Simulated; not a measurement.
# Ag4KAs2, PBE: a self-consistent calculation at fixed positions

Program: an electronic-structure code (development build), plane waves with its own PAW datasets. The cell is a known structure type with other elements put in, then strained and with its atoms displaced. It was generated, and needn't be a real material.

## Input

Lengths are in Å, energies in eV and positions fractional. Keys for the starting density, mixing and convergence are left out.

```yaml
crystal:
  lattice:
    - [4.538665, -0.020635, 0.044339]
    - [-2.287203, 3.934215, -0.020814]
    - [-2.193479, 1.321173, 8.379405]
  atoms:
    - { symbol: Ag, position: [0.444341, 0.591976, 0.310448] }
    - { symbol: Ag, position: [0.614522, 0.4543, 0.702016] }
    - { symbol: Ag, position: [0.137099, 0.849012, 0.427904] }
    - { symbol: Ag, position: [0.867602, 0.199275, 0.564572] }
    - { symbol: K, position: [0.984402, 0.955765, 0.989401] }
    - { symbol: As, position: [0.208769, 0.785107, 0.757253] }
    - { symbol: As, position: [0.752774, 0.245325, 0.255487] }
kpoints:
  mp_grid: { grid: [5, 5, 2], shift: [0.0, 0.0, 0.5] }
magnetization:
  spin_polarized: false
scf:
  occupations: { method: fermi_dirac }
  lower_state_search: "off"
hamiltonian:
  pseudopotentials: { kind: paw }
  xc: pbe
basis:
  ecutwfc: 420
```

## Result

- Free energy: -41612.1395 eV per cell, -5944.5914 eV per atom (its zero depends on the PAW datasets)
- Energy extrapolated to zero smearing: -41612.1042 eV per cell
- Valence electrons: 115
- k-points at the start of the run: 25
- Spin: not polarised

Electrons near each atom are the smooth valence density's integral over a sphere (radii in Å: Ag 1.40, K 1.40, As 1.40). The spheres may overlap, only waves up to 11 Å⁻¹ are summed, and the values aren't ionic charges.

| Atom | Electrons |
|---|---|
| Ag 1 | 18.14 |
| Ag 2 | 18.23 |
| Ag 3 | 18.11 |
| Ag 4 | 18.14 |
| K 5 | 7.89 |
| As 6 | 14.12 |
| As 7 | 14.03 |

Long-wave Fourier components of the smooth valence density, as its integral over the cell times exp(-iG·r), in electrons:

| h k l | d, Å | Re | Im |
|---|---|---|---|
| 0 0 1 | 8.400 | -36.2 | 0.25 |
| 0 0 2 | 4.200 | -21.3 | 5.57 |
| 1 -1 -1 | 3.887 | -7.33 | -0.63 |
| 1 0 0 | 3.877 | 3.90 | 5.35 |
| 0 1 0 | 3.877 | -4.47 | 3.30 |
| 1 -1 0 | 3.782 | -9.88 | -7.95 |
| 0 1 1 | 3.747 | 1.83 | 1.54 |
| 1 0 -1 | 3.719 | -2.79 | -6.31 |
| 1 0 1 | 3.350 | -3.23 | 3.58 |
| 0 1 -1 | 3.329 | 3.30 | 3.92 |
| 1 -1 -2 | 3.318 | 1.60 | 2.12 |
| 1 -1 1 | 3.131 | 24.2 | -1.12 |
| 0 1 2 | 3.097 | 3.32 | 1.04 |
| 1 0 -2 | 3.065 | 7.53 | -1.52 |

This state isn't known to be the ground state.
